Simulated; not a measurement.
# Zn2S2, PBE: a self-consistent calculation at fixed positions

Program: an electronic-structure code (development build), plane waves with its own PAW datasets. The cell is a known structure type with other elements put in, at an estimated volume. It was generated, and needn't be a real material.

## Input

Lengths are in Å, energies in eV and positions fractional. Keys for the starting density, mixing and convergence are left out.

```yaml
crystal:
  lattice:
    - [1.809093, 3.133437, 0.0]
    - [-1.809093, 3.133437, 0.0]
    - [0.0, 0.0, 5.269106]
  atoms:
    - { symbol: Zn, position: [0.0, 0.0, 0.0] }
    - { symbol: Zn, position: [0.0, 0.0, 0.5] }
    - { symbol: S, position: [0.3333, 0.3334, 0.25] }
    - { symbol: S, position: [0.6666, 0.6667, 0.75] }
kpoints:
  mp_grid: { grid: [6, 6, 4], shift: [0.0, 0.0, 0.5] }
magnetization:
  spin_polarized: false
scf:
  occupations: { method: gaussian, width: 0.0206 }
  lower_state_search: "off"
hamiltonian:
  pseudopotentials: { kind: paw }
  xc: pbe
basis:
  ecutwfc: 420
```

## Result

- Free energy: -8443.6093 eV per cell, -2110.9023 eV per atom (its zero depends on the PAW datasets)
- Energy extrapolated to zero smearing: -8443.6093 eV per cell
- Valence electrons: 36
- k-points at the start of the run: 26
- Spin: not polarised

Electrons near each atom are the smooth valence density's integral over a sphere (radii in Å: Zn 1.40, S 1.32). The spheres may overlap, only waves up to 11 Å⁻¹ are summed, and the values aren't ionic charges.

| Atom | Electrons |
|---|---|
| Zn 1 | 11.49 |
| Zn 2 | 11.49 |
| S 3 | 5.51 |
| S 4 | 5.51 |

Long-wave Fourier components of the smooth valence density, as its integral over the cell times exp(-iG·r), in electrons:

| h k l | d, Å | Re | Im |
|---|---|---|---|
| 0 1 0 | 3.133 | 14.3 | 0.00 |
| 1 0 0 | 3.133 | 14.3 | 0.00 |
| 1 1 0 | 3.133 | 14.3 | 0.00 |
| 0 1 1 | 2.693 | -3.75 | 0.00 |
| 0 1 -1 | 2.693 | 3.75 | 0.00 |
| 1 0 1 | 2.693 | -3.75 | 0.00 |
| 1 0 -1 | 2.693 | 3.75 | 0.00 |
| 1 1 1 | 2.693 | 3.75 | 0.00 |
| 1 1 -1 | 2.693 | -3.75 | 0.00 |
| 0 0 2 | 2.635 | 11.5 | 0.00 |
| 0 1 2 | 2.017 | 13.7 | 0.00 |
| 0 1 -2 | 2.017 | 13.7 | 0.00 |
| 1 0 2 | 2.017 | 13.7 | 0.00 |
| 1 0 -2 | 2.017 | 13.7 | 0.00 |

This state isn't known to be the ground state.
